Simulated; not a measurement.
# Mn2Cs2S4, a composed functional: a self-consistent calculation at fixed positions

Program: an electronic-structure code (development build), plane waves with its own PAW datasets. The cell is a known structure type with other elements put in, at an estimated volume. It was generated, and needn't be a real material.

## Input

Lengths are in Å, energies in eV and positions fractional. Keys for the starting density, mixing and convergence are left out.

```yaml
crystal:
  lattice:
    - [3.67192749, 6.03930281, 0.0]
    - [3.67192749, -6.03930281, 0.0]
    - [2.28113294, 0.0, -5.3740053]
  atoms:
    - { symbol: Mn, position: [0.9967, 0.0033, 0.75] }
    - { symbol: Mn, position: [0.0033, 0.9967, 0.25] }
    - { symbol: Cs, position: [0.3547, 0.6453, 0.75] }
    - { symbol: Cs, position: [0.6453, 0.3547, 0.25] }
    - { symbol: S, position: [0.28, 0.08, 0.908] }
    - { symbol: S, position: [0.92, 0.72, 0.592] }
    - { symbol: S, position: [0.72, 0.92, 0.092] }
    - { symbol: S, position: [0.08, 0.28, 0.408] }
kpoints:
  mp_grid: { grid: [3, 3, 4], shift: [0.5, 0.5, 0.0] }
magnetization:
  spin_polarized: false
scf:
  occupations: { method: fermi_dirac }
  lower_state_search: "off"
hamiltonian:
  pseudopotentials: { kind: paw }
  xc: { exchange: rpbe, correlation: vwn5 }
basis:
  ecutwfc: 420
```

## Result

- Free energy: -23046.5446 eV per cell, -2880.8181 eV per atom (its zero depends on the PAW datasets)
- Energy extrapolated to zero smearing: -23046.3663 eV per cell
- Valence electrons: 72
- k-points at the start of the run: 14
- Spin: not polarised

Electrons near each atom are the smooth valence density's integral over a sphere (radii in Å: Mn 1.40, Cs 1.40, S 1.32). The spheres may overlap, only waves up to 11 Å⁻¹ are summed, and the values aren't ionic charges.

| Atom | Electrons |
|---|---|
| Mn 1 | 14.80 |
| Mn 2 | 14.80 |
| Cs 3 | 6.72 |
| Cs 4 | 6.72 |
| S 5 | 5.41 |
| S 6 | 5.41 |
| S 7 | 5.41 |
| S 8 | 5.41 |

Long-wave Fourier components of the smooth valence density, as its integral over the cell times exp(-iG·r), in electrons:

| h k l | d, Å | Re | Im |
|---|---|---|---|
| 1 -1 0 | 6.039 | 29.8 | 0.00 |
| 0 1 0 | 5.899 | 25.7 | 0.00 |
| 1 0 0 | 5.899 | 25.7 | 0.00 |
| 0 1 1 | 4.888 | -2.83 | 0.00 |
| 1 0 1 | 4.888 | 2.83 | 0.00 |
| 1 -1 1 | 4.015 | -1.99 | 0.00 |
| 1 -1 -1 | 4.015 | 1.99 | 0.00 |
| 1 -2 0 | 3.459 | 27.7 | 0.00 |
| 2 -1 0 | 3.459 | 27.7 | 0.00 |
| 0 1 -1 | 3.433 | 13.3 | 0.00 |
| 1 0 -1 | 3.433 | -13.3 | 0.00 |
| 1 1 0 | 3.380 | 21.5 | 0.00 |
| 1 -2 -1 | 3.216 | 4.57 | 0.00 |
| 2 -1 1 | 3.216 | -4.57 | 0.00 |

This state isn't known to be the ground state.
